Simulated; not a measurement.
# Cr4O6, r2SCAN: a self-consistent calculation at fixed positions

Program: an electronic-structure code (development build), plane waves with its own PAW datasets. The cell is strained, with displaced atoms. It was generated, and needn't be a real material.

## Input

Lengths are in Å, energies in eV and positions fractional. Keys for the starting density, mixing and convergence are left out.

```yaml
crystal:
  lattice:
    - [5.419849, -0.01741749, 0.01157581]
    - [3.09442613, 4.42972954, 0.00398526]
    - [3.11232307, 1.60583952, 4.15805238]
  atoms:
    - { symbol: Cr, position: [0.09856805, 0.08466424, 0.12192318] }
    - { symbol: Cr, position: [0.36895646, 0.39141159, 0.40635781] }
    - { symbol: Cr, position: [0.88707973, 0.90398929, 0.90740527] }
    - { symbol: Cr, position: [0.61183406, 0.59121708, 0.60360851] }
    - { symbol: O, position: [0.67749271, 0.79476586, 0.28145049] }
    - { symbol: O, position: [0.26403006, 0.68976795, 0.79334867] }
    - { symbol: O, position: [0.79960171, 0.23850972, 0.71517197] }
    - { symbol: O, position: [0.29852209, 0.19030707, 0.75394667] }
    - { symbol: O, position: [0.73913812, 0.31198423, 0.19782829] }
    - { symbol: O, position: [0.19131458, 0.74279294, 0.30525765] }
kpoints:
  mp_grid: { grid: [4, 4, 4], shift: [0.0, 0.0, 0.0] }
magnetization:
  spin_polarized: false
scf:
  occupations: { method: fermi_dirac }
  lower_state_search: "off"
hamiltonian:
  pseudopotentials: { kind: paw }
  xc: r2scan
basis:
  ecutwfc: 500
```

## Result

- Free energy: -16920.9612 eV per cell, -1692.0961 eV per atom (its zero depends on the PAW datasets)
- Energy extrapolated to zero smearing: -16920.8695 eV per cell
- Valence electrons: 92
- k-points at the start of the run: 36
- Spin: not polarised

Electrons near each atom are the smooth valence density's integral over a sphere (radii in Å: Cr 1.40, O 0.95). The spheres may overlap, only waves up to 11 Å⁻¹ are summed, and the values aren't ionic charges.

| Atom | Electrons |
|---|---|
| Cr 1 | 17.99 |
| Cr 2 | 18.08 |
| Cr 3 | 17.68 |
| Cr 4 | 19.10 |
| O 5 | 6.55 |
| O 6 | 6.31 |
| O 7 | 6.62 |
| O 8 | 6.34 |
| O 9 | 6.20 |
| O 10 | 6.61 |

Long-wave Fourier components of the smooth valence density, as its integral over the cell times exp(-iG·r), in electrons:

| h k l | d, Å | Re | Im |
|---|---|---|---|
| 1 1 1 | 4.580 | 2.96 | 0.90 |
| 0 0 1 | 4.152 | -1.49 | -0.63 |
| 1 0 0 | 4.142 | 0.24 | -0.36 |
| 0 1 0 | 4.138 | 0.37 | -0.13 |
| 1 0 1 | 3.687 | 17.7 | 0.05 |
| 0 1 1 | 3.670 | 22.1 | -1.09 |
| 1 1 0 | 3.662 | 19.7 | 0.45 |
| 1 1 2 | 2.704 | -37.5 | -0.08 |
| 2 1 1 | 2.695 | -37.6 | -3.84 |
| 1 2 1 | 2.687 | -35.6 | -2.18 |
| 0 1 -1 | 2.511 | 24.2 | 1.18 |
| 1 -1 0 | 2.509 | 24.7 | 0.70 |
| 1 0 -1 | 2.508 | 24.8 | 3.37 |
| 2 1 2 | 2.331 | -0.39 | 2.68 |

This state isn't known to be the ground state.
